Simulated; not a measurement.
# Li9Al4, PBE: a self-consistent calculation at fixed positions

Program: an electronic-structure code (development build), plane waves with its own PAW datasets. The cell is disordered. It was generated, and needn't be a real material.

## Input

Lengths are in Å, energies in eV and positions fractional. Keys for the starting density, mixing and convergence are left out.

```yaml
crystal:
  lattice:
    - [5.480365, -0.16222, 1.527767]
    - [-0.19937, 7.075337, 0.047459]
    - [-0.768149, -0.36799, 6.28247]
  atoms:
    - { symbol: Li, position: [0.493266, 0.805107, 0.885639] }
    - { symbol: Li, position: [0.73588, 0.574749, 0.350205] }
    - { symbol: Al, position: [0.980632, 0.798735, 0.726207] }
    - { symbol: Al, position: [0.099371, 0.585148, 0.020072] }
    - { symbol: Li, position: [0.746086, 0.065484, 0.565157] }
    - { symbol: Li, position: [0.821866, 0.91337, 0.150118] }
    - { symbol: Li, position: [0.922304, 0.417401, 0.68303] }
    - { symbol: Li, position: [0.220254, 0.10983, 0.861839] }
    - { symbol: Al, position: [0.548084, 0.258873, 0.104014] }
    - { symbol: Al, position: [0.256928, 0.577394, 0.389091] }
    - { symbol: Li, position: [0.277256, 0.961234, 0.286396] }
    - { symbol: Li, position: [0.438833, 0.443299, 0.717277] }
    - { symbol: Li, position: [0.011539, 0.267507, 0.244758] }
kpoints:
  mp_grid: { grid: [3, 3, 3], shift: [0.0, 0.0, 0.5] }
magnetization:
  spin_polarized: false
scf:
  occupations: { method: fermi_dirac }
  lower_state_search: "off"
hamiltonian:
  pseudopotentials: { kind: paw }
  xc: pbe
basis:
  ecutwfc: 420
```

## Result

- Free energy: -3991.1527 eV per cell, -307.0117 eV per atom (its zero depends on the PAW datasets)
- Energy extrapolated to zero smearing: -3991.0604 eV per cell
- Valence electrons: 39
- k-points at the start of the run: 14
- Spin: not polarised

Electrons near each atom are the smooth valence density's integral over a sphere (radii in Å: Li 1.40, Al 1.40). The spheres may overlap, only waves up to 11 Å⁻¹ are summed, and the values aren't ionic charges.

| Atom | Electrons |
|---|---|
| Li 1 | 2.58 |
| Li 2 | 2.68 |
| Al 3 | 1.92 |
| Al 4 | 1.98 |
| Li 5 | 2.51 |
| Li 6 | 2.60 |
| Li 7 | 2.70 |
| Li 8 | 2.61 |
| Al 9 | 1.74 |
| Al 10 | 1.91 |
| Li 11 | 2.59 |
| Li 12 | 2.63 |
| Li 13 | 2.73 |

Long-wave Fourier components of the smooth valence density, as its integral over the cell times exp(-iG·r), in electrons:

| h k l | d, Å | Re | Im |
|---|---|---|---|
| 0 1 0 | 7.062 | -0.67 | 0.19 |
| 0 0 1 | 6.262 | 1.03 | -0.55 |
| 1 0 0 | 5.620 | 2.37 | -0.03 |
| 0 1 -1 | 4.782 | 2.58 | 2.28 |
| 0 1 1 | 4.594 | 2.61 | -0.71 |
| 1 0 1 | 4.531 | -0.14 | -4.60 |
| 1 -1 0 | 4.502 | 0.19 | 1.00 |
| 1 1 0 | 4.300 | -0.86 | -1.68 |
| 1 -1 1 | 3.936 | 0.80 | -0.16 |
| 1 0 -1 | 3.904 | -1.85 | -0.83 |
| 1 1 1 | 3.702 | -3.54 | -0.05 |
| 0 2 0 | 3.531 | 4.05 | 1.49 |
| 1 -1 -1 | 3.428 | 1.97 | -0.04 |
| 1 1 -1 | 3.406 | -0.15 | -0.89 |

This state isn't known to be the ground state.
